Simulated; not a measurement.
# Sn3NiSr, PBEsol: a self-consistent calculation at fixed positions

Program: an electronic-structure code (development build), plane waves with its own PAW datasets. The cell is a slab in vacuum. It was generated, and needn't be a real material.

## Input

Lengths are in Å, energies in eV and positions fractional. Keys for the starting density, mixing and convergence are left out.

```yaml
crystal:
  lattice:
    - [4.652393, 0.0, 0.0]
    - [-2.248879, -8.689716, 0.0]
    - [0.0, 0.0, 14.963398]
  atoms:
    - { symbol: Sn, position: [0.29382, 0.576273, 0.057588] }
    - { symbol: Sn, position: [0.921784, 0.7852, 0.131466] }
    - { symbol: Sn, position: [0.7224, 0.448113, 0.146732] }
    - { symbol: Ni, position: [0.384437, 0.863641, 0.082831] }
    - { symbol: Sr, position: [0.095551, 0.216285, 0.096183] }
kpoints:
  mp_grid: { grid: [4, 2, 1], shift: [0.0, 0.5, 0.0] }
magnetization:
  spin_polarized: false
scf:
  occupations: { method: fermi_dirac, width: 0.0647 }
  lower_state_search: "off"
hamiltonian:
  pseudopotentials: { kind: paw }
  xc: pbesol
basis:
  ecutwfc: 420
```

## Result

- Free energy: -27143.5580 eV per cell, -5428.7116 eV per atom (its zero depends on the PAW datasets)
- Energy extrapolated to zero smearing: -27143.5198 eV per cell
- Valence electrons: 70
- k-points at the start of the run: 4
- Spin: not polarised

Electrons near each atom are the smooth valence density's integral over a sphere (radii in Å: Sn 1.40, Ni 1.38, Sr 1.40). The spheres may overlap, only waves up to 11 Å⁻¹ are summed, and the values aren't ionic charges.

| Atom | Electrons |
|---|---|
| Sn 1 | 12.29 |
| Sn 2 | 12.35 |
| Sn 3 | 12.30 |
| Ni 4 | 17.58 |
| Sr 5 | 8.01 |

Long-wave Fourier components of the smooth valence density, as the integral over the cell of the density times exp(-iG·r), in electrons:

| h k l | d, Å | Re | Im |
|---|---|---|---|
| 0 0 1 | 14.963 | 53.5 | -40.0 |
| 0 1 0 | 8.690 | -7.80 | 19.1 |
| 0 1 1 | 7.514 | 4.93 | 20.8 |
| 0 1 -1 | 7.514 | -14.3 | 11.0 |
| 0 0 2 | 7.482 | 16.6 | -55.8 |
| 0 1 2 | 5.670 | 16.1 | 12.1 |
| 0 1 -2 | 5.670 | -14.1 | 3.67 |
| 0 0 3 | 4.988 | -15.6 | -44.0 |
| 1 0 0 | 4.504 | -1.88 | -8.91 |
| 1 -1 0 | 4.484 | -7.86 | -1.72 |
| 0 2 0 | 4.345 | -3.11 | 15.4 |
| 0 1 3 | 4.326 | 17.6 | -2.04 |
| 0 1 -3 | 4.326 | -12.0 | 0.13 |
| 1 0 1 | 4.313 | -2.31 | -13.2 |

This state isn't known to be the ground state. Spin polarisation was switched off, and a magnetic state may lie much lower.
